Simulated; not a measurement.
# N6FeC6Ag3, PBE: a self-consistent calculation at fixed positions

Program: an electronic-structure code (development build), plane waves with its own PAW datasets. The cell is disordered. It was generated, and needn't be a real material.

## Input

Lengths are in Å, energies in eV and positions fractional. Keys for the starting density, mixing and convergence are left out.

```yaml
crystal:
  lattice:
    - [8.582862, -0.49942, -0.596557]
    - [-1.019437, 5.825123, 0.312605]
    - [-1.308412, 0.16598, 6.70426]
  atoms:
    - { symbol: "N", position: [0.672249, 0.115547, 0.78719] }
    - { symbol: "N", position: [0.245532, 0.745514, 0.765719] }
    - { symbol: "N", position: [0.644302, 0.641722, 0.247992] }
    - { symbol: "N", position: [0.06804, 0.395529, 0.259816] }
    - { symbol: "N", position: [0.279851, 0.525609, 0.083758] }
    - { symbol: "N", position: [0.485453, 0.752208, 0.52494] }
    - { symbol: Fe, position: [0.205211, 0.255002, 0.741149] }
    - { symbol: C, position: [0.732291, 0.603241, 0.663949] }
    - { symbol: C, position: [0.974512, 0.459014, 0.864379] }
    - { symbol: C, position: [0.269102, 0.923846, 0.076696] }
    - { symbol: C, position: [0.198729, 0.771024, 0.3999] }
    - { symbol: C, position: [0.551152, 0.113946, 0.06669] }
    - { symbol: C, position: [0.921884, 0.602798, 0.450455] }
    - { symbol: Ag, position: [0.439141, 0.235474, 0.415407] }
    - { symbol: Ag, position: [0.816711, 0.081819, 0.446198] }
    - { symbol: Ag, position: [0.910221, 0.856511, 0.043219] }
kpoints:
  mp_grid: { grid: [3, 3, 3], shift: [0.5, 0.5, 0.0] }
magnetization:
  spin_polarized: false
scf:
  occupations: { method: fermi_dirac }
  lower_state_search: "off"
hamiltonian:
  pseudopotentials: { kind: paw }
  xc: pbe
basis:
  ecutwfc: 420
```

## Result

- Free energy: -30991.9098 eV per cell, -1936.9944 eV per atom (its zero depends on the PAW datasets)
- Energy extrapolated to zero smearing: -30991.5302 eV per cell
- Valence electrons: 127
- k-points at the start of the run: 14
- Spin: not polarised

Electrons near each atom are the smooth valence density's integral over a sphere (radii in Å: N 1.02, Fe 1.40, C 1.06, Ag 1.40). The spheres may overlap, only waves up to 11 Å⁻¹ are summed, and the values aren't ionic charges.

| Atom | Electrons |
|---|---|
| N 1 | 4.09 |
| N 2 | 4.09 |
| N 3 | 4.08 |
| N 4 | 4.10 |
| N 5 | 4.07 |
| N 6 | 4.06 |
| Fe 7 | 14.62 |
| C 8 | 2.85 |
| C 9 | 2.84 |
| C 10 | 2.90 |
| C 11 | 2.86 |
| C 12 | 2.84 |
| C 13 | 2.88 |
| Ag 14 | 17.64 |
| Ag 15 | 17.66 |
| Ag 16 | 17.64 |

Long-wave Fourier components of the smooth valence density, as the integral over the cell of the density times exp(-iG·r), in electrons:

| h k l | d, Å | Re | Im |
|---|---|---|---|
| 1 0 0 | 8.132 | 7.28 | 0.85 |
| 0 0 1 | 6.589 | -13.9 | -6.73 |
| 1 0 -1 | 5.863 | 6.39 | -9.08 |
| 0 1 0 | 5.753 | 15.9 | -12.7 |
| 1 -1 0 | 5.251 | 15.3 | 3.29 |
| 1 0 1 | 4.602 | 29.5 | -0.23 |
| 1 -1 -1 | 4.588 | 12.8 | -5.80 |
| 0 1 1 | 4.448 | 4.61 | 20.1 |
| 1 1 0 | 4.287 | -8.61 | 30.6 |
| 0 1 -1 | 4.227 | -7.93 | 26.0 |
| 2 0 0 | 4.066 | -9.15 | 19.7 |
| 2 0 -1 | 3.910 | -13.8 | 12.0 |
| 1 -1 1 | 3.751 | 0.94 | -5.07 |
| 1 1 -1 | 3.750 | -15.6 | 9.99 |

This state isn't known to be the ground state. Spin polarisation was switched off, and a magnetic state may lie much lower.
